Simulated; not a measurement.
# Au2InNd, r2SCAN +U: a self-consistent calculation at fixed positions

Program: an electronic-structure code (development build), plane waves with its own PAW datasets. The cell is strained, with displaced atoms. It was generated, and needn't be a real material.

## Input

Lengths are in Å, energies in eV and positions fractional. Keys for the starting density, mixing and convergence are left out.

```yaml
crystal:
  lattice:
    - [0.049955, 3.584623, 3.760785]
    - [3.629974, 0.094585, 3.716155]
    - [3.571051, 3.481069, 0.153508]
  atoms:
    - { symbol: Au, position: [0.288521, 0.275925, 0.214716] }
    - { symbol: Au, position: [0.742078, 0.790373, 0.697285] }
    - { symbol: In, position: [0.012004, 0.042913, 0.957623] }
    - { symbol: Nd, position: [0.5265, 0.513333, 0.484609] }
kpoints:
  mp_grid: { grid: [4, 5, 5], shift: [0.5, 0.0, 0.5] }
magnetization:
  spin_polarized: true
scf:
  occupations: { method: gaussian, width: 0.0479 }
hamiltonian:
  pseudopotentials: { kind: paw }
  xc: r2scan
  hubbard:
    projectors: all-electron-ortho-atomic
    sites: [{ species: Nd, l: f, u_eff: 6.08 }]
basis:
  ecutwfc: 500
```

## Result

- Free energy: -39286.5482 eV per cell, -9821.6370 eV per atom (its zero depends on the PAW datasets)
- Energy extrapolated to zero smearing: -39286.5471 eV per cell
- Valence electrons: 65
- k-points at the start of the run: 50
- Spin: collinear
- Total spin moment of the cell: about 3.2 μB

Electrons near each atom are the smooth valence density's integral over a sphere (radii in Å: Au 1.40, In 1.40, Nd 1.40). The spheres may overlap, only waves up to 11 Å⁻¹ are summed, and the values aren't ionic charges. The spin moments are the program's own, from other spheres that don't overlap.

| Atom | Electrons | Spin moment, μB |
|---|---|---|
| Au 1 | 17.90 | -0.01 |
| Au 2 | 17.90 | -0.01 |
| In 3 | 11.41 | 0.00 |
| Nd 4 | 11.44 | 3.03 |

Eigenvalues of the Hubbard occupation matrices (spin up; spin down):

- Nd 4 4f: 0.01 0.01 0.01 0.01 1.00 1.00 1.00; 0.00 0.00 0.00 0.00 0.00 0.01 0.01

Long-wave Fourier components of the smooth valence density, as the integral over the cell of the density times exp(-iG·r), in electrons:

| h k l | d, Å | Re | Im |
|---|---|---|---|
| 1 1 1 | 4.237 | 5.17 | 0.52 |
| 1 0 0 | 4.162 | -3.59 | 1.18 |
| 0 1 0 | 4.090 | 1.58 | -2.06 |
| 0 0 1 | 4.004 | -1.15 | 1.20 |
| 1 1 0 | 3.656 | -9.85 | 3.18 |
| 0 1 1 | 3.574 | -10.3 | -1.77 |
| 1 0 1 | 3.482 | -9.54 | -3.60 |
| 1 2 1 | 2.595 | 30.8 | -8.18 |
| 2 1 1 | 2.594 | 30.7 | -5.03 |
| 1 0 -1 | 2.518 | 29.0 | -10.5 |
| 1 -1 0 | 2.499 | 30.0 | 2.95 |
| 1 1 2 | 2.489 | 29.3 | 5.57 |
| 0 1 -1 | 2.454 | 26.7 | -12.8 |
| 2 2 1 | 2.244 | -2.71 | 0.71 |

This state isn't known to be the ground state. An open f shell has many self-consistent states, and a run often ends in a higher one.
